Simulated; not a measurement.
# Eu2N2Cl2B, PBE +U: a self-consistent calculation at fixed positions

Program: an electronic-structure code (development build), plane waves with its own PAW datasets. The cell is a known structure type with other elements put in, then strained and with its atoms displaced. It was generated, and needn't be a real material.

## Input

Lengths are in Å, energies in eV and positions fractional. Keys for the starting density, mixing and convergence are left out.

```yaml
crystal:
  lattice:
    - [-0.013609, 4.207006, -0.169381]
    - [4.992094, -2.118979, 0.005554]
    - [1.15972, 0.283161, -7.293389]
  atoms:
    - { symbol: Eu, position: [0.318332, 0.637228, 0.269752], spin: 7.0 }
    - { symbol: Eu, position: [0.680621, 0.36015, 0.730613], spin: 7.0 }
    - { symbol: "N", position: [0.114877, 0.232876, 0.552752] }
    - { symbol: "N", position: [0.881347, 0.768636, 0.447788] }
    - { symbol: Cl, position: [0.367696, 0.737585, 0.854119] }
    - { symbol: Cl, position: [0.632696, 0.264629, 0.147351] }
    - { symbol: B, position: [0.000657, 0.99925, 0.500457] }
kpoints:
  mp_grid: { grid: [5, 4, 3], shift: [0.0, 0.0, 0.5] }
magnetization:
  spin_polarized: true
scf:
  occupations: { method: fermi_dirac }
hamiltonian:
  pseudopotentials: { kind: paw }
  xc: pbe
  hubbard:
    sites: [{ species: Eu, l: f, u: 5.24, j: 0.96 }]
    projectors: all-electron-ortho-atomic
basis:
  ecutwfc: 420
```

## Result

- Free energy: -20625.4994 eV per cell, -2946.4999 eV per atom (its zero depends on the PAW datasets)
- Energy extrapolated to zero smearing: -20625.4278 eV per cell
- Valence electrons: 61
- k-points at the start of the run: 31
- Spin: collinear
- Total spin moment of the cell: about 13.0 μB

Electrons near each atom are the smooth valence density's integral over a sphere (radii in Å: Eu 1.40, N 1.02, Cl 1.28, B 1.15). The spheres may overlap, only waves up to 11 Å⁻¹ are summed, and the values aren't ionic charges. The spin moments are the program's own, from other spheres that don't overlap.

| Atom | Electrons | Spin moment, μB |
|---|---|---|
| Eu 1 | 14.67 | 6.52 |
| Eu 2 | 14.67 | 6.51 |
| N 3 | 5.12 | -0.09 |
| N 4 | 5.13 | -0.09 |
| Cl 5 | 6.23 | -0.03 |
| Cl 6 | 6.24 | -0.03 |
| B 7 | 4.80 | 0.00 |

Long-wave Fourier components of the smooth valence density, as its integral over the cell times exp(-iG·r), in electrons:

| h k l | d, Å | Re | Im |
|---|---|---|---|
| 0 0 1 | 7.257 | -7.82 | -0.01 |
| 0 1 0 | 4.910 | -14.8 | -0.13 |
| 0 1 1 | 4.440 | 12.2 | 0.24 |
| 1 -1 0 | 3.887 | -8.32 | 0.10 |
| 1 0 0 | 3.833 | -8.10 | 0.05 |
| 0 1 -1 | 3.774 | -14.0 | -0.17 |
| 0 0 2 | 3.628 | -16.1 | 0.04 |
| 1 0 1 | 3.604 | -22.9 | -0.08 |
| 1 -1 1 | 3.433 | 3.37 | -0.23 |
| 1 -1 -1 | 3.419 | -22.2 | 0.02 |
| 1 0 -1 | 3.208 | 3.53 | -0.03 |
| 0 1 2 | 3.195 | -0.89 | 0.21 |
| 1 0 2 | 2.842 | 19.7 | -0.05 |
| 0 1 -2 | 2.703 | 25.7 | 0.17 |

This state isn't known to be the ground state.
